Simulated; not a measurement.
# N2C2H6, PBE: a self-consistent calculation at fixed positions

Program: an electronic-structure code (development build), plane waves with its own PAW datasets. The system is an isolated atom, molecule or cluster in a periodic box.

## Input

Lengths are in Å, energies in eV and positions fractional. Keys for the starting density, mixing and convergence are left out.

```yaml
crystal:
  lattice:
    - [12.425151, 0.0, 0.0]
    - [0.0, 12.468439, 0.0]
    - [0.0, 0.0, 13.967785]
  atoms:
    - { symbol: "N", position: [0.422853564, 0.528742883, 0.611282637] }
    - { symbol: C, position: [0.489103496, 0.470635697, 0.536115269] }
    - { symbol: C, position: [0.537640096, 0.532374478, 0.471862192] }
    - { symbol: "N", position: [0.603737757, 0.470008837, 0.397788741] }
    - { symbol: H, position: [0.38719797, 0.467699695, 0.650099757] }
    - { symbol: H, position: [0.476630285, 0.563201386, 0.655565059] }
    - { symbol: H, position: [0.494214557, 0.385853692, 0.53768541] }
    - { symbol: H, position: [0.532935289, 0.614146308, 0.473095555] }
    - { symbol: H, position: [0.556347756, 0.413421501, 0.372689674] }
    - { symbol: H, position: [0.61280203, 0.52657099, 0.344434941] }
kpoints:
  mp_grid: { grid: [1, 1, 1], shift: [0.0, 0.0, 0.0] }
magnetization:
  spin_polarized: false
scf:
  occupations: { method: fermi_dirac }
  lower_state_search: "off"
hamiltonian:
  pseudopotentials: { kind: paw }
  xc: pbe
basis:
  ecutwfc: 420
```

## Result

- Free energy: -1364.9334 eV per cell, -136.4933 eV per atom (its zero depends on the PAW datasets)
- Energy extrapolated to zero smearing: -1364.9334 eV per cell
- Valence electrons: 24
- k-points at the start of the run: 1
- Spin: not polarised

Electrons near each atom are the smooth valence density's integral over a sphere (radii in Å: N 1.02, C 1.06, H 0.66). The spheres may overlap, only waves up to 11 Å⁻¹ are summed, and the values aren't ionic charges.

| Atom | Electrons |
|---|---|
| N 1 | 5.38 |
| C 2 | 4.65 |
| C 3 | 4.66 |
| N 4 | 5.38 |
| H 5 | 0.94 |
| H 6 | 0.99 |
| H 7 | 0.91 |
| H 8 | 0.95 |
| H 9 | 1.03 |
| H 10 | 0.94 |

Long-wave Fourier components of the smooth valence density, as its integral over the cell times exp(-iG·r), in electrons:

| h k l | d, Å | Re | Im |
|---|---|---|---|
| 0 0 1 | 13.968 | -19.7 | 0.57 |
| 0 1 0 | 12.468 | -22.4 | -0.09 |
| 1 0 0 | 12.425 | -21.0 | 1.69 |
| 0 1 1 | 9.302 | 17.3 | -0.45 |
| 0 1 -1 | 9.302 | 19.3 | 0.66 |
| 1 0 1 | 9.284 | 22.1 | -2.40 |
| 1 0 -1 | 9.284 | 12.6 | -0.68 |
| 1 1 0 | 8.801 | 20.2 | -1.55 |
| 1 -1 0 | 8.801 | 18.8 | -1.56 |
| 1 1 1 | 7.446 | -20.4 | 2.11 |
| 1 1 -1 | 7.446 | -12.9 | 0.65 |
| 1 -1 1 | 7.446 | -20.9 | 2.39 |
| 1 -1 -1 | 7.446 | -10.3 | 0.52 |
| 0 0 2 | 6.984 | 9.67 | -0.54 |

This state isn't known to be the ground state.
